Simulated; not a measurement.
# Sc2Ni8Sn2, r2SCAN: a self-consistent calculation at fixed positions

Program: an electronic-structure code (development build), plane waves with its own PAW datasets. The cell is strained, with displaced atoms. It was generated, and needn't be a real material.

## Input

Lengths are in Å, energies in eV and positions fractional. Keys for the starting density, mixing and convergence are left out.

```yaml
crystal:
  lattice:
    - [-3.487588, 6.827085, 3.55094]
    - [3.57369, -0.013176, 3.663394]
    - [3.521145, 3.410637, 0.039369]
  atoms:
    - { symbol: Sc, position: [0.994527, 0.980216, 0.013793] }
    - { symbol: Sc, position: [0.504996, 0.507606, 0.994407] }
    - { symbol: Ni, position: [0.3156, 0.93534, 0.652328] }
    - { symbol: Ni, position: [0.812201, 0.422697, 0.613626] }
    - { symbol: Ni, position: [0.066987, 0.715487, 0.571287] }
    - { symbol: Ni, position: [0.577887, 0.238623, 0.578378] }
    - { symbol: Ni, position: [0.317005, 0.92472, 0.157343] }
    - { symbol: Ni, position: [0.813715, 0.459939, 0.113894] }
    - { symbol: Ni, position: [0.304857, 0.449394, 0.62492] }
    - { symbol: Ni, position: [0.816679, 0.922942, 0.610697] }
    - { symbol: Sn, position: [0.118626, 0.388225, 0.238824] }
    - { symbol: Sn, position: [0.626049, 0.873329, 0.259594] }
kpoints:
  mp_grid: { grid: [3, 4, 5], shift: [0.0, 0.5, 0.0] }
magnetization:
  spin_polarized: false
scf:
  occupations: { method: fermi_dirac, width: 0.1135 }
  lower_state_search: "off"
hamiltonian:
  pseudopotentials: { kind: paw }
  xc: r2scan
basis:
  ecutwfc: 500
```

## Result

- Free energy: -63124.3450 eV per cell, -5260.3621 eV per atom (its zero depends on the PAW datasets)
- Energy extrapolated to zero smearing: -63124.1120 eV per cell
- Valence electrons: 194
- k-points at the start of the run: 30
- Spin: not polarised

Electrons near each atom are the smooth valence density's integral over a sphere (radii in Å: Sc 1.40, Ni 1.38, Sn 1.40). The spheres may overlap, only waves up to 11 Å⁻¹ are summed, and the values aren't ionic charges.

| Atom | Electrons |
|---|---|
| Sc 1 | 9.55 |
| Sc 2 | 9.49 |
| Ni 3 | 17.72 |
| Ni 4 | 17.88 |
| Ni 5 | 17.84 |
| Ni 6 | 17.81 |
| Ni 7 | 17.80 |
| Ni 8 | 17.87 |
| Ni 9 | 17.76 |
| Ni 10 | 17.82 |
| Sn 11 | 12.24 |
| Sn 12 | 12.28 |

Long-wave Fourier components of the smooth valence density, as its integral over the cell times exp(-iG·r), in electrons:

| h k l | d, Å | Re | Im |
|---|---|---|---|
| 1 0 0 | 8.044 | 1.46 | 1.95 |
| 0 1 0 | 4.365 | -4.68 | 6.33 |
| 0 1 1 | 4.274 | 2.73 | -0.64 |
| 1 0 1 | 4.144 | -0.02 | -2.52 |
| 1 -1 0 | 4.105 | -25.6 | -26.4 |
| 1 1 1 | 4.085 | -28.2 | -22.0 |
| 0 0 1 | 4.027 | -34.7 | 13.7 |
| 2 0 0 | 4.022 | -29.2 | 21.5 |
| 1 1 0 | 3.615 | 3.92 | -0.40 |
| 1 -1 -1 | 3.525 | 0.97 | -1.16 |
| 2 0 1 | 3.415 | -6.60 | -1.75 |
| 1 0 -1 | 3.228 | -1.30 | -0.18 |
| 2 1 1 | 3.227 | -1.44 | -3.21 |
| 2 -1 0 | 3.209 | 5.73 | 3.86 |

This state isn't known to be the ground state.
